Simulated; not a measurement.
# CoSb, PBE +U with spin-orbit coupling: a self-consistent calculation at fixed positions

Program: an electronic-structure code (development build), plane waves with its own PAW datasets. The cell is a known structure type with other elements put in, at an estimated volume, with no exact symmetry. It was generated, and needn't be a real material.

## Input

Lengths are in Å, energies in eV and positions fractional. Keys for the starting density, mixing and convergence are left out.

```yaml
crystal:
  lattice:
    - [0.0, 2.76670935, 2.76670935]
    - [2.76670935, 0.0, 2.76670935]
    - [2.76670935, 2.76670935, 0.0]
  atoms:
    - { symbol: Co, position: [0.984885495, 0.979378001, 0.039030201] }
    - { symbol: Sb, position: [0.491139202, 0.535412061, 0.486491145] }
kpoints:
  mp_grid: { grid: [6, 6, 6], shift: [0.0, 0.0, 0.0] }
magnetization:
  noncollinear: true
  spin_orbit: true
scf:
  occupations: { method: gaussian, width: 0.0632 }
hamiltonian:
  pseudopotentials: { kind: paw_fr }
  xc: pbe
  hubbard:
    projectors: all-electron-ortho-atomic
    sites: [{ species: Co, l: d, u_eff: 4.36 }]
basis:
  ecutwfc: 420
```

## Result

- Free energy: -11609.5687 eV per cell, -5804.7843 eV per atom (its zero depends on the PAW datasets)
- Energy extrapolated to zero smearing: -11609.5671 eV per cell
- Valence electrons: 32
- k-points at the start of the run: 112
- Spin: spinor wavefunctions, with every site's spin moment under 0.01 μB

Electrons near each atom are the smooth valence density's integral over a sphere (radii in Å: Co 1.39, Sb 1.40). The spheres may overlap, only waves up to 11 Å⁻¹ are summed, and the values aren't ionic charges.

| Atom | Electrons |
|---|---|
| Co 1 | 16.41 |
| Sb 2 | 13.06 |

Eigenvalues of the Hubbard occupation matrices (spin and orbital together):

- Co 1 3d: 0.42 0.42 0.70 0.70 0.96 0.96 0.97 0.97 0.97 0.97

Long-wave Fourier components of the smooth valence density, as the integral over the cell of the density times exp(-iG·r), in electrons:

| h k l | d, Å | Re | Im |
|---|---|---|---|
| 1 1 1 | 3.195 | 3.76 | 0.50 |
| 0 0 1 | 3.195 | 3.36 | -4.00 |
| 0 1 0 | 3.195 | 3.84 | 3.80 |
| 1 0 0 | 3.195 | 3.68 | 0.72 |
| 0 1 1 | 2.767 | 20.1 | -2.52 |
| 1 0 1 | 2.767 | 20.1 | -0.69 |
| 1 1 0 | 2.767 | 19.9 | 1.37 |
| 1 1 2 | 1.956 | 14.8 | -2.48 |
| 1 -1 0 | 1.956 | 14.9 | 1.23 |
| 1 2 1 | 1.956 | 14.8 | -0.67 |
| 2 1 1 | 1.956 | 15.1 | 0.56 |
| 0 1 -1 | 1.956 | 14.2 | 1.75 |
| 1 0 -1 | 1.956 | 14.6 | 3.00 |
| 0 2 1 | 1.668 | 3.76 | 1.80 |

A later search on this cell and these settings reached a state 505 meV per atom lower, so the state above isn't the ground state.
